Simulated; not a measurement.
# Si2Cu2Pr2, PBE: a self-consistent calculation at fixed positions

Program: an electronic-structure code (development build), plane waves with its own PAW datasets. The cell matches entry 1542214 of the Crystallography Open Database, at 1.029 times its volume per atom.

## Input

Lengths are in Å, energies in eV and positions fractional. Keys for the starting density, mixing and convergence are left out.

```yaml
crystal:
  lattice:
    - [4.26242107, 0.0, 0.0]
    - [-2.13121053, 3.69136568, 0.0]
    - [0.0, 0.0, 7.98371052]
  atoms:
    - { symbol: Si, position: [0.3333, 0.6667, 0.75] }
    - { symbol: Si, position: [0.6666, 0.3333, 0.25] }
    - { symbol: Cu, position: [0.3333, 0.6667, 0.25], spin: 1.0 }
    - { symbol: Cu, position: [0.6666, 0.3333, 0.75], spin: 1.0 }
    - { symbol: Pr, position: [0.0, 0.0, 0.0], spin: 2.0 }
    - { symbol: Pr, position: [0.0, 0.0, 0.5], spin: 2.0 }
kpoints:
  mp_grid: { grid: [5, 5, 3], shift: [0.0, 0.0, 0.0] }
magnetization:
  spin_polarized: true
scf:
  occupations: { method: cold, width: 0.1066 }
hamiltonian:
  pseudopotentials: { kind: paw }
  xc: pbe
basis:
  ecutwfc: 420
```

## Result

- Free energy: -28394.4352 eV per cell, -4732.4059 eV per atom (its zero depends on the PAW datasets)
- Energy extrapolated to zero smearing: -28394.4402 eV per cell
- Valence electrons: 72
- k-points at the start of the run: 18
- Spin: collinear
- Total spin moment of the cell: about 4.2 μB

Electrons near each atom are the smooth valence density's integral over a sphere (radii in Å: Si 1.40, Cu 1.40, Pr 1.40). The spheres may overlap, only waves up to 11 Å⁻¹ are summed, and the values aren't ionic charges. The spin moments are the program's own, from other spheres that don't overlap.

| Atom | Electrons | Spin moment, μB |
|---|---|---|
| Si 1 | 3.38 | -0.04 |
| Si 2 | 3.38 | -0.04 |
| Cu 3 | 18.61 | -0.02 |
| Cu 4 | 18.61 | -0.02 |
| Pr 5 | 10.41 | 2.05 |
| Pr 6 | 10.41 | 2.05 |

Long-wave Fourier components of the smooth valence density, as its integral over the cell times exp(-iG·r), in electrons:

| h k l | d, Å | Re | Im |
|---|---|---|---|
| 0 0 2 | 3.992 | -20.8 | 0.00 |
| 0 1 0 | 3.691 | -3.19 | 0.00 |
| 1 0 0 | 3.691 | -3.20 | -0.01 |
| 1 -1 0 | 3.691 | -3.20 | -0.01 |
| 0 1 1 | 3.351 | 23.8 | 0.00 |
| 0 1 -1 | 3.351 | -23.8 | 0.00 |
| 1 0 1 | 3.351 | -23.8 | -0.01 |
| 1 0 -1 | 3.351 | 23.8 | 0.01 |
| 1 -1 1 | 3.351 | 23.8 | 0.01 |
| 1 -1 -1 | 3.351 | -23.8 | -0.01 |
| 0 1 2 | 2.710 | 24.1 | 0.00 |
| 0 1 -2 | 2.710 | 24.1 | 0.00 |
| 1 0 2 | 2.710 | 24.2 | 0.00 |
| 1 0 -2 | 2.710 | 24.2 | 0.00 |

This state isn't known to be the ground state. An open f shell has many self-consistent states, and a run often ends in a higher one.
